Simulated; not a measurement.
# Li3BrO, PBE with spin-orbit coupling: a self-consistent calculation at fixed positions

Program: an electronic-structure code (development build), plane waves with its own PAW datasets. The cell is strained, with displaced atoms. It was generated, and needn't be a real material.

## Input

Lengths are in Å, energies in eV and positions fractional. Keys for the starting density, mixing and convergence are left out.

```yaml
crystal:
  lattice:
    - [4.059839, 0.007087, 0.01008]
    - [0.007087, 4.046635, -0.005226]
    - [0.01008, -0.005226, 4.03188]
  atoms:
    - { symbol: Li, position: [0.502362, 0.00994, 0.986243] }
    - { symbol: Li, position: [0.994161, 0.486365, 0.013762] }
    - { symbol: Li, position: [0.992352, 0.012531, 0.490321] }
    - { symbol: Br, position: [0.507791, 0.510288, 0.513977] }
    - { symbol: O, position: [0.997978, 0.999572, 0.996561] }
kpoints:
  mp_grid: { grid: [5, 5, 5], shift: [0.5, 0.0, 0.5] }
magnetization:
  noncollinear: true
  spin_orbit: true
scf:
  occupations: { method: fermi_dirac }
hamiltonian:
  pseudopotentials: { kind: paw_fr }
  xc: pbe
basis:
  ecutwfc: 420
```

## Result

- Free energy: -3970.9980 eV per cell, -794.1996 eV per atom (its zero depends on the PAW datasets)
- Energy extrapolated to zero smearing: -3970.9980 eV per cell
- Valence electrons: 22
- k-points at the start of the run: 63
- Spin: spinor wavefunctions, with every site's spin moment under 0.01 μB

Electrons near each atom are the smooth valence density's integral over a sphere (radii in Å: Li 1.40, Br 1.40, O 0.95). The spheres may overlap, only waves up to 11 Å⁻¹ are summed, and the values aren't ionic charges.

| Atom | Electrons |
|---|---|
| Li 1 | 3.00 |
| Li 2 | 3.03 |
| Li 3 | 3.03 |
| Br 4 | 6.14 |
| O 5 | 5.65 |

Long-wave Fourier components of the smooth valence density, as its integral over the cell times exp(-iG·r), in electrons:

| h k l | d, Å | Re | Im |
|---|---|---|---|
| 1 0 0 | 4.060 | 3.21 | 0.50 |
| 0 1 0 | 4.047 | 3.22 | -0.20 |
| 0 0 1 | 4.032 | 3.22 | 0.37 |
| 1 1 0 | 2.871 | 5.35 | -0.37 |
| 1 0 1 | 2.868 | 5.32 | -0.63 |
| 1 -1 0 | 2.861 | 5.31 | 0.32 |
| 0 1 -1 | 2.860 | 5.34 | -0.35 |
| 1 0 -1 | 2.854 | 5.29 | 0.49 |
| 0 1 1 | 2.852 | 5.26 | -0.22 |
| 1 1 1 | 2.341 | -2.73 | 0.31 |
| 1 -1 1 | 2.339 | -2.70 | -0.07 |
| 1 1 -1 | 2.337 | -2.70 | 0.09 |
| 1 -1 -1 | 2.327 | -2.73 | -0.29 |
| 2 0 0 | 2.030 | 8.36 | 0.22 |

This state isn't known to be the ground state.
